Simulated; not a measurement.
# Sb2Cd2S8Li4, a composed functional: a self-consistent calculation at fixed positions

Program: an electronic-structure code (development build), plane waves with its own PAW datasets. The cell is a known structure type with other elements put in, then strained and with its atoms displaced. It was generated, and needn't be a real material.

## Input

Lengths are in Å, energies in eV and positions fractional. Keys for the starting density, mixing and convergence are left out.

```yaml
crystal:
  lattice:
    - [6.634442, 0.002913, 0.015088]
    - [0.00306, 6.938502, -0.012784]
    - [-0.083135, -0.015384, 8.342681]
  atoms:
    - { symbol: Sb, position: [0.813862, 0.298161, 0.004429] }
    - { symbol: Sb, position: [0.307706, 0.685359, 0.517617] }
    - { symbol: Cd, position: [0.3043, 0.183206, 0.787056] }
    - { symbol: Cd, position: [0.8027, 0.837123, 0.269286] }
    - { symbol: S, position: [0.191209, 0.296107, 0.024058] }
    - { symbol: S, position: [0.670262, 0.719033, 0.535404] }
    - { symbol: S, position: [0.685602, 0.156492, 0.782472] }
    - { symbol: S, position: [0.192998, 0.817848, 0.283278] }
    - { symbol: S, position: [0.674508, 0.665219, 0.03253] }
    - { symbol: S, position: [0.203385, 0.350065, 0.554043] }
    - { symbol: S, position: [0.68352, 0.191831, 0.249607] }
    - { symbol: S, position: [0.209034, 0.838263, 0.753228] }
    - { symbol: Li, position: [0.307607, 0.176088, 0.270474] }
    - { symbol: Li, position: [0.814438, 0.825666, 0.781561] }
    - { symbol: Li, position: [0.298656, 0.689722, 0.0037] }
    - { symbol: Li, position: [0.811995, 0.332405, 0.496052] }
kpoints:
  mp_grid: { grid: [3, 3, 2], shift: [0.0, 0.0, 0.0] }
magnetization:
  spin_polarized: false
scf:
  occupations: { method: fermi_dirac }
  lower_state_search: "off"
hamiltonian:
  pseudopotentials: { kind: paw }
  xc: { exchange: pbe, correlation: pbe }
basis:
  ecutwfc: 420
```

## Result

- Free energy: -37522.2301 eV per cell, -2345.1394 eV per atom (its zero depends on the PAW datasets)
- Energy extrapolated to zero smearing: -37522.1212 eV per cell
- Valence electrons: 130
- k-points at the start of the run: 10
- Spin: not polarised

Electrons near each atom are the smooth valence density's integral over a sphere (radii in Å: Sb 1.40, Cd 1.40, S 1.32, Li 1.40). The spheres may overlap, only waves up to 11 Å⁻¹ are summed, and the values aren't ionic charges.

| Atom | Electrons |
|---|---|
| Sb 1 | 13.23 |
| Sb 2 | 13.29 |
| Cd 3 | 19.02 |
| Cd 4 | 18.76 |
| S 5 | 5.46 |
| S 6 | 5.36 |
| S 7 | 5.46 |
| S 8 | 5.41 |
| S 9 | 5.29 |
| S 10 | 5.39 |
| S 11 | 5.41 |
| S 12 | 5.44 |
| Li 13 | 2.69 |
| Li 14 | 2.75 |
| Li 15 | 2.62 |
| Li 16 | 2.50 |

Long-wave Fourier components of the smooth valence density, as its integral over the cell times exp(-iG·r), in electrons:

| h k l | d, Å | Re | Im |
|---|---|---|---|
| 0 0 1 | 8.343 | 2.79 | 1.69 |
| 0 1 0 | 6.939 | 9.32 | -1.02 |
| 1 0 0 | 6.634 | -1.95 | -1.14 |
| 0 1 -1 | 5.344 | -22.2 | -24.7 |
| 0 1 1 | 5.325 | 26.2 | -27.5 |
| 1 0 -1 | 5.212 | -24.7 | 24.7 |
| 1 0 1 | 5.173 | 35.4 | 4.41 |
| 1 1 0 | 4.797 | -7.24 | 4.11 |
| 1 -1 0 | 4.793 | 8.30 | 2.55 |
| 1 1 -1 | 4.173 | -15.1 | -3.42 |
| 0 0 2 | 4.171 | -9.17 | 5.68 |
| 1 -1 -1 | 4.161 | -10.6 | -5.27 |
| 1 -1 1 | 4.151 | 8.90 | -12.3 |
| 1 1 1 | 4.144 | 7.05 | -14.1 |

This state isn't known to be the ground state.
